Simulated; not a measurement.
# Cs2Se6Au2Zn2, r2SCAN: a self-consistent calculation at fixed positions

Program: an electronic-structure code (development build), plane waves with its own PAW datasets. The cell is a known structure type with other elements put in, then strained and with its atoms displaced. It was generated, and needn't be a real material.

## Input

Lengths are in Å, energies in eV and positions fractional. Keys for the starting density, mixing and convergence are left out.

```yaml
crystal:
  lattice:
    - [4.080461, 0.016657, 0.016728]
    - [2.008562, -7.806893, 0.082792]
    - [-0.044178, 0.103387, -10.849216]
  atoms:
    - { symbol: Cs, position: [0.726752, 0.558139, 0.727113] }
    - { symbol: Cs, position: [0.262225, 0.449615, 0.271434] }
    - { symbol: Se, position: [0.013908, 0.878846, 0.749254] }
    - { symbol: Se, position: [0.864207, 0.11674, 0.246443] }
    - { symbol: Au, position: [0.958329, 0.031481, 0.9983] }
    - { symbol: Au, position: [0.986347, 0.991476, 0.506671] }
    - { symbol: Se, position: [0.407358, 0.237428, 0.914014] }
    - { symbol: Se, position: [0.560515, 0.76994, 0.470158] }
    - { symbol: Se, position: [0.704176, 0.778887, 0.030965] }
    - { symbol: Se, position: [0.473596, 0.258564, 0.572261] }
    - { symbol: Zn, position: [0.513402, 0.069175, 0.748606] }
    - { symbol: Zn, position: [0.576036, 0.891091, 0.243186] }
kpoints:
  mp_grid: { grid: [5, 3, 2], shift: [0.5, 0.5, 0.0] }
magnetization:
  spin_polarized: false
scf:
  occupations: { method: fermi_dirac }
  lower_state_search: "off"
hamiltonian:
  pseudopotentials: { kind: paw }
  xc: r2scan
basis:
  ecutwfc: 500
```

## Result

- Free energy: -77223.4546 eV per cell, -6435.2879 eV per atom (its zero depends on the PAW datasets)
- Energy extrapolated to zero smearing: -77223.3191 eV per cell
- Valence electrons: 176
- k-points at the start of the run: 16
- Spin: not polarised

Electrons near each atom are the smooth valence density's integral over a sphere (radii in Å: Cs 1.40, Se 1.40, Au 1.40, Zn 1.40). The spheres may overlap, only waves up to 11 Å⁻¹ are summed, and the values aren't ionic charges.

| Atom | Electrons |
|---|---|
| Cs 1 | 6.74 |
| Cs 2 | 6.70 |
| Se 3 | 15.11 |
| Se 4 | 15.01 |
| Au 5 | 17.69 |
| Au 6 | 17.66 |
| Se 7 | 15.06 |
| Se 8 | 14.96 |
| Se 9 | 14.95 |
| Se 10 | 14.94 |
| Zn 11 | 11.62 |
| Zn 12 | 11.12 |

Long-wave Fourier components of the smooth valence density, as its integral over the cell times exp(-iG·r), in electrons:

| h k l | d, Å | Re | Im |
|---|---|---|---|
| 0 0 1 | 10.848 | -2.25 | 9.86 |
| 0 1 0 | 7.814 | 66.6 | 0.14 |
| 0 1 -1 | 6.399 | -2.02 | -5.18 |
| 0 1 1 | 6.284 | 10.8 | -2.17 |
| 0 0 2 | 5.424 | 12.8 | -1.84 |
| 0 1 -2 | 4.496 | 4.25 | 6.25 |
| 0 1 2 | 4.416 | 9.18 | 4.14 |
| 1 0 0 | 3.956 | -8.70 | 26.2 |
| 1 1 0 | 3.940 | 3.01 | 25.1 |
| 0 2 0 | 3.907 | -5.07 | 4.73 |
| 1 0 -1 | 3.720 | -3.32 | 10.1 |
| 1 1 -1 | 3.719 | 6.06 | 7.33 |
| 1 0 1 | 3.713 | 22.3 | 1.52 |
| 0 2 -1 | 3.698 | 0.44 | -4.83 |

This state isn't known to be the ground state.
